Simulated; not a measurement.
# Se4SnCdCu2, r2SCAN: a self-consistent calculation at fixed positions

Program: an electronic-structure code (development build), plane waves with its own PAW datasets. The cell is strained, with displaced atoms. It was generated, and needn't be a real material.

## Input

Lengths are in Å, energies in eV and positions fractional. Keys for the starting density, mixing and convergence are left out.

```yaml
crystal:
  lattice:
    - [0.00624, 5.871678, 0.00747]
    - [5.8702, 0.00624, 0.000326]
    - [2.937901, 2.931658, -5.737809]
  atoms:
    - { symbol: Se, position: [0.376867, 0.406993, 0.731473] }
    - { symbol: Se, position: [0.556551, 0.126157, 0.316885] }
    - { symbol: Se, position: [0.855475, 0.851021, 0.747029] }
    - { symbol: Se, position: [0.136743, 0.610104, 0.281084] }
    - { symbol: Sn, position: [0.500956, 0.49258, 0.979831] }
    - { symbol: Cd, position: [0.982977, 0.014547, 0.001062] }
    - { symbol: Cu, position: [0.749871, 0.234766, 0.508008] }
    - { symbol: Cu, position: [0.253608, 0.753869, 0.483049] }
kpoints:
  mp_grid: { grid: [4, 4, 3], shift: [0.5, 0.0, 0.0] }
magnetization:
  spin_polarized: false
scf:
  occupations: { method: fermi_dirac, width: 0.0661 }
  lower_state_search: "off"
hamiltonian:
  pseudopotentials: { kind: paw }
  xc: r2scan
basis:
  ecutwfc: 500
```

## Result

- Free energy: -49484.5991 eV per cell, -6185.5749 eV per atom (its zero depends on the PAW datasets)
- Energy extrapolated to zero smearing: -49484.5988 eV per cell
- Valence electrons: 136
- k-points at the start of the run: 24
- Spin: not polarised

Electrons near each atom are the smooth valence density's integral over a sphere (radii in Å: Se 1.40, Sn 1.40, Cd 1.40, Cu 1.40). The spheres may overlap, only waves up to 11 Å⁻¹ are summed, and the values aren't ionic charges.

| Atom | Electrons |
|---|---|
| Se 1 | 15.23 |
| Se 2 | 15.13 |
| Se 3 | 15.20 |
| Se 4 | 15.16 |
| Sn 5 | 12.38 |
| Cd 6 | 18.60 |
| Cu 7 | 18.47 |
| Cu 8 | 18.74 |

Long-wave Fourier components of the smooth valence density, as its integral over the cell times exp(-iG·r), in electrons:

| h k l | d, Å | Re | Im |
|---|---|---|---|
| 0 0 1 | 5.742 | -16.2 | 1.68 |
| 1 0 0 | 5.233 | 0.11 | -2.54 |
| 0 1 0 | 5.227 | 3.66 | 0.52 |
| 0 1 1 | 5.227 | 2.05 | -2.22 |
| 1 0 1 | 5.223 | 0.98 | 2.97 |
| 1 1 1 | 4.156 | -6.49 | -4.62 |
| 1 -1 0 | 4.147 | -5.90 | 2.88 |
| 1 1 0 | 3.369 | 48.0 | 46.4 |
| 1 -1 -1 | 3.365 | 62.7 | -43.6 |
| 1 1 2 | 3.364 | 48.1 | -39.4 |
| 1 -1 1 | 3.359 | 53.8 | 48.2 |
| 1 0 -1 | 3.210 | 17.8 | 2.04 |
| 0 1 -1 | 3.207 | 3.99 | 3.31 |
| 0 1 2 | 3.206 | 10.4 | -4.07 |

This state isn't known to be the ground state.
